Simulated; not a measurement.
# Cu2P2Na4, r2SCAN: a self-consistent calculation at fixed positions

Program: an electronic-structure code (development build), plane waves with its own PAW datasets. The cell is strained, with displaced atoms. It was generated, and needn't be a real material.

## Input

Lengths are in Å, energies in eV and positions fractional. Keys for the starting density, mixing and convergence are left out.

```yaml
crystal:
  lattice:
    - [4.326223, 3.503222, 0.057726]
    - [4.331615, -3.50992, -0.031049]
    - [-0.016308, -0.067408, -5.317332]
  atoms:
    - { symbol: Cu, position: [0.539313, 0.496326, 0.005288] }
    - { symbol: Cu, position: [0.520198, 0.570026, 0.442685] }
    - { symbol: P, position: [0.230955, 0.79197, 0.804562] }
    - { symbol: P, position: [0.710692, 0.258139, 0.209652] }
    - { symbol: Na, position: [0.654426, 0.005227, 0.748686] }
    - { symbol: Na, position: [0.264441, 0.01697, 0.22639] }
    - { symbol: Na, position: [0.923123, 0.690731, 0.283481] }
    - { symbol: Na, position: [0.005242, 0.377342, 0.78672] }
kpoints:
  mp_grid: { grid: [4, 4, 4], shift: [0.5, 0.0, 0.0] }
magnetization:
  spin_polarized: false
scf:
  occupations: { method: fermi_dirac, width: 0.0851 }
  lower_state_search: "off"
hamiltonian:
  pseudopotentials: { kind: paw }
  xc: r2scan
basis:
  ecutwfc: 500
```

## Result

- Free energy: -20736.4269 eV per cell, -2592.0534 eV per atom (its zero depends on the PAW datasets)
- Energy extrapolated to zero smearing: -20736.4267 eV per cell
- Valence electrons: 84
- k-points at the start of the run: 32
- Spin: not polarised

Electrons near each atom are the smooth valence density's integral over a sphere (radii in Å: Cu 1.40, P 1.39, Na 1.40). The spheres may overlap, only waves up to 11 Å⁻¹ are summed, and the values aren't ionic charges.

| Atom | Electrons |
|---|---|
| Cu 1 | 19.27 |
| Cu 2 | 18.54 |
| P 3 | 4.43 |
| P 4 | 5.55 |
| Na 5 | 8.28 |
| Na 6 | 8.35 |
| Na 7 | 8.31 |
| Na 8 | 8.30 |

Long-wave Fourier components of the smooth valence density, as the integral over the cell of the density times exp(-iG·r), in electrons:

| h k l | d, Å | Re | Im |
|---|---|---|---|
| 0 1 0 | 5.453 | -25.0 | 7.64 |
| 1 0 0 | 5.444 | -24.8 | 8.40 |
| 0 0 1 | 5.316 | 4.63 | -6.68 |
| 1 1 0 | 4.329 | 19.8 | -13.6 |
| 1 0 -1 | 3.849 | 2.97 | -4.60 |
| 0 1 1 | 3.837 | 6.22 | -5.13 |
| 0 1 -1 | 3.777 | -9.99 | -13.3 |
| 1 0 1 | 3.760 | -3.98 | 4.31 |
| 1 -1 0 | 3.506 | 16.8 | -4.42 |
| 1 1 -1 | 3.367 | 9.79 | 8.61 |
| 1 1 1 | 3.347 | -2.06 | -6.18 |
| 1 -1 -1 | 2.961 | 20.2 | 7.50 |
| 1 -1 1 | 2.893 | -22.2 | -21.2 |
| 0 2 0 | 2.727 | 28.4 | -8.96 |

This state isn't known to be the ground state.
